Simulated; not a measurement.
# Ca2Sn2Pt6, PBEsol with spin-orbit coupling: a self-consistent calculation at fixed positions

Program: an electronic-structure code (development build), plane waves with its own PAW datasets. The cell is a known structure type with other elements put in, at an estimated volume. It was generated, and needn't be a real material.

## Input

Lengths are in Å, energies in eV and positions fractional. Keys for the starting density, mixing and convergence are left out.

```yaml
crystal:
  lattice:
    - [2.707417, -1.936889, -4.896632]
    - [0.0, 3.328901, -4.896632]
    - [3.767153, 1.936889, 4.896632]
  atoms:
    - { symbol: Ca, position: [0.367, 0.367, 0.101] }
    - { symbol: Ca, position: [0.633, 0.633, 0.899] }
    - { symbol: Sn, position: [0.1553, 0.1553, 0.4659] }
    - { symbol: Sn, position: [0.8447, 0.8447, 0.5341] }
    - { symbol: Pt, position: [0.553, 0.96, 0.713] }
    - { symbol: Pt, position: [0.2, 0.553, 0.713] }
    - { symbol: Pt, position: [0.96, 0.2, 0.713] }
    - { symbol: Pt, position: [0.447, 0.04, 0.287] }
    - { symbol: Pt, position: [0.8, 0.447, 0.287] }
    - { symbol: Pt, position: [0.04, 0.8, 0.287] }
kpoints:
  mp_grid: { grid: [4, 4, 4], shift: [0.0, 0.0, 0.0] }
magnetization:
  noncollinear: true
  spin_orbit: true
scf:
  occupations: { method: fermi_dirac }
hamiltonian:
  pseudopotentials: { kind: paw_fr }
  xc: pbesol
basis:
  ecutwfc: 420
```

## Result

- Free energy: -89977.6253 eV per cell, -8997.7625 eV per atom (its zero depends on the PAW datasets)
- Energy extrapolated to zero smearing: -89977.5800 eV per cell
- Valence electrons: 156
- k-points at the start of the run: 14
- Spin: spinor wavefunctions, with every site's spin moment under 0.01 μB

Electrons near each atom are the smooth valence density's integral over a sphere (radii in Å: Ca 1.40, Sn 1.40, Pt 1.40). The spheres may overlap, only waves up to 11 Å⁻¹ are summed, and the values aren't ionic charges.

| Atom | Electrons |
|---|---|
| Ca 1 | 9.20 |
| Ca 2 | 9.20 |
| Sn 3 | 14.89 |
| Sn 4 | 14.89 |
| Pt 5 | 17.69 |
| Pt 6 | 17.69 |
| Pt 7 | 17.69 |
| Pt 8 | 17.69 |
| Pt 9 | 17.69 |
| Pt 10 | 17.69 |

Long-wave Fourier components of the smooth valence density, as its integral over the cell times exp(-iG·r), in electrons:

| h k l | d, Å | Re | Im |
|---|---|---|---|
| 0 0 1 | 5.498 | -30.8 | 0.00 |
| 1 0 0 | 4.897 | 11.8 | 0.00 |
| 1 1 -1 | 4.897 | 11.8 | 0.00 |
| 0 1 0 | 4.897 | 11.8 | 0.00 |
| 0 1 -1 | 4.355 | -21.6 | 0.00 |
| 1 1 0 | 4.355 | -21.6 | 0.00 |
| 1 0 -1 | 4.355 | -21.6 | 0.00 |
| 1 0 1 | 3.214 | -17.5 | 0.00 |
| 1 1 -2 | 3.214 | -17.5 | 0.00 |
| 0 1 1 | 3.214 | -17.5 | 0.00 |
| 1 2 -1 | 2.961 | -2.25 | 0.00 |
| 1 -1 0 | 2.961 | -2.25 | 0.00 |
| 2 1 -1 | 2.961 | -2.25 | 0.00 |
| 0 1 -2 | 2.775 | 5.31 | 0.00 |

This state isn't known to be the ground state.
